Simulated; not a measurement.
# S6Tl4Sn2, PBE: a self-consistent calculation at fixed positions

Program: an electronic-structure code (development build), plane waves with its own PAW datasets. The cell matches entry 1540278 of the Crystallography Open Database, at 0.979 times its volume per atom.

## Input

Lengths are in Å, energies in eV and positions fractional. Keys for the starting density, mixing and convergence are left out.

```yaml
crystal:
  lattice:
    - [0.0, 3.809275, 0.0]
    - [11.444208, -1.904637, 0.0]
    - [0.516677, 0.0, -7.315367]
  atoms:
    - { symbol: S, position: [0.087, 0.174, 0.9884] }
    - { symbol: S, position: [0.913, 0.826, 0.0116] }
    - { symbol: Tl, position: [0.5059, 0.0118, 0.7475] }
    - { symbol: Tl, position: [0.4941, 0.9882, 0.2525] }
    - { symbol: Tl, position: [0.3364, 0.6728, 0.7875] }
    - { symbol: Tl, position: [0.6636, 0.3272, 0.2125] }
    - { symbol: Sn, position: [0.1491, 0.2982, 0.7188] }
    - { symbol: Sn, position: [0.8509, 0.7018, 0.2812] }
    - { symbol: S, position: [0.0894, 0.1788, 0.472] }
    - { symbol: S, position: [0.9106, 0.8212, 0.528] }
    - { symbol: S, position: [0.7141, 0.4282, 0.712] }
    - { symbol: S, position: [0.2859, 0.5718, 0.288] }
kpoints:
  mp_grid: { grid: [5, 2, 3], shift: [0.5, 0.5, 0.0] }
magnetization:
  spin_polarized: false
scf:
  occupations: { method: fermi_dirac }
  lower_state_search: "off"
hamiltonian:
  pseudopotentials: { kind: paw }
  xc: pbe
basis:
  ecutwfc: 420
```

## Result

- Free energy: -63241.8422 eV per cell, -5270.1535 eV per atom (its zero depends on the PAW datasets)
- Energy extrapolated to zero smearing: -63241.8417 eV per cell
- Valence electrons: 116
- k-points at the start of the run: 15
- Spin: not polarised

Electrons near each atom are the smooth valence density's integral over a sphere (radii in Å: S 1.32, Tl 1.40, Sn 1.40). The spheres may overlap, only waves up to 11 Å⁻¹ are summed, and the values aren't ionic charges.

| Atom | Electrons |
|---|---|
| S 1 | 5.30 |
| S 2 | 5.30 |
| Tl 3 | 11.15 |
| Tl 4 | 11.15 |
| Tl 5 | 11.16 |
| Tl 6 | 11.16 |
| Sn 7 | 12.47 |
| Sn 8 | 12.47 |
| S 9 | 5.31 |
| S 10 | 5.31 |
| S 11 | 5.35 |
| S 12 | 5.35 |

Long-wave Fourier components of the smooth valence density, as its integral over the cell times exp(-iG·r), in electrons:

| h k l | d, Å | Re | Im |
|---|---|---|---|
| 0 1 0 | 11.416 | 5.09 | 0.00 |
| 0 0 1 | 7.315 | -2.20 | 0.00 |
| 0 1 1 | 6.366 | 9.55 | 0.00 |
| 0 1 -1 | 5.971 | -7.20 | 0.00 |
| 0 2 0 | 5.708 | -15.9 | 0.00 |
| 0 2 1 | 4.662 | -1.01 | 0.00 |
| 0 2 -1 | 4.354 | 0.27 | 0.00 |
| 0 3 0 | 3.805 | 32.7 | 0.00 |
| 1 0 0 | 3.757 | -3.76 | 0.00 |
| 1 -1 0 | 3.757 | -3.76 | 0.00 |
| 0 0 2 | 3.658 | -40.8 | 0.00 |
| 0 1 2 | 3.557 | -4.62 | 0.00 |
| 0 3 1 | 3.478 | 1.67 | 0.00 |
| 0 1 -2 | 3.414 | 17.7 | 0.00 |

This state isn't known to be the ground state.
